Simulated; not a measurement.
# Tl2S4Cr2, r2SCAN +U: a self-consistent calculation at fixed positions

Program: an electronic-structure code (development build), plane waves with its own PAW datasets. The cell is strained, with displaced atoms. It was generated, and needn't be a real material.

## Input

Lengths are in Å, energies in eV and positions fractional. Keys for the starting density, mixing and convergence are left out.

```yaml
crystal:
  lattice:
    - [5.212969, 2.949845, -0.008347]
    - [-1.738036, 2.950502, -0.006792]
    - [-1.739452, 0.966484, 7.430452]
  atoms:
    - { symbol: Tl, position: [0.104743, 0.790655, 0.497377] }
    - { symbol: Tl, position: [0.59625, 0.292037, 0.507364] }
    - { symbol: S, position: [0.214816, 0.41543, 0.17521] }
    - { symbol: S, position: [0.647109, 0.960532, 0.15572] }
    - { symbol: Cr, position: [0.994019, 0.06797, 0.006537] }
    - { symbol: Cr, position: [0.514184, 0.534069, 0.00113] }
    - { symbol: S, position: [0.305993, 0.181347, 0.831428] }
    - { symbol: S, position: [0.816322, 0.528118, 0.848806] }
kpoints:
  mp_grid: { grid: [3, 5, 3], shift: [0.5, 0.0, 0.0] }
magnetization:
  spin_polarized: false
scf:
  occupations: { method: fermi_dirac, width: 0.0281 }
  lower_state_search: "off"
hamiltonian:
  pseudopotentials: { kind: paw }
  xc: r2scan
  hubbard:
    projectors: all-electron-ortho-atomic
    sites: [{ species: Cr, l: d, u_eff: 2.02 }]
basis:
  ecutwfc: 500
```

## Result

- Free energy: -33302.7802 eV per cell, -4162.8475 eV per atom (its zero depends on the PAW datasets)
- Energy extrapolated to zero smearing: -33302.7759 eV per cell
- Valence electrons: 78
- k-points at the start of the run: 23
- Spin: not polarised

Electrons near each atom are the smooth valence density's integral over a sphere (radii in Å: Tl 1.40, S 1.32, Cr 1.40). The spheres may overlap, only waves up to 11 Å⁻¹ are summed, and the values aren't ionic charges.

| Atom | Electrons |
|---|---|
| Tl 1 | 11.21 |
| Tl 2 | 11.21 |
| S 3 | 5.47 |
| S 4 | 5.64 |
| Cr 5 | 13.87 |
| Cr 6 | 14.10 |
| S 7 | 5.47 |
| S 8 | 5.71 |

Eigenvalues of the Hubbard occupation matrices (for one spin):

- Cr 5 3d: 0.25 0.34 0.43 0.66 0.85
- Cr 6 3d: 0.21 0.39 0.44 0.69 0.80

Long-wave Fourier components of the smooth valence density, as the integral over the cell of the density times exp(-iG·r), in electrons:

| h k l | d, Å | Re | Im |
|---|---|---|---|
| 0 0 1 | 7.432 | 13.9 | -0.47 |
| 1 0 0 | 5.933 | -1.89 | 0.09 |
| 1 0 -1 | 4.978 | 0.43 | 1.68 |
| 1 0 1 | 4.357 | -1.22 | 2.64 |
| 0 0 2 | 3.716 | 31.3 | -1.27 |
| 1 0 -2 | 3.361 | -0.05 | 0.83 |
| 0 1 0 | 3.339 | -2.15 | -5.20 |
| 0 1 1 | 3.334 | 0.27 | -5.39 |
| 1 0 2 | 2.973 | 0.43 | 3.46 |
| 1 -1 -1 | 2.967 | 14.6 | 17.5 |
| 2 0 0 | 2.967 | 15.9 | -14.0 |
| 1 1 0 | 2.927 | 20.1 | 3.30 |
| 2 0 -1 | 2.894 | 16.4 | 12.6 |
| 1 -1 0 | 2.894 | 13.4 | -6.60 |

This state isn't known to be the ground state. Spin polarisation was switched off, and a magnetic state may lie much lower.
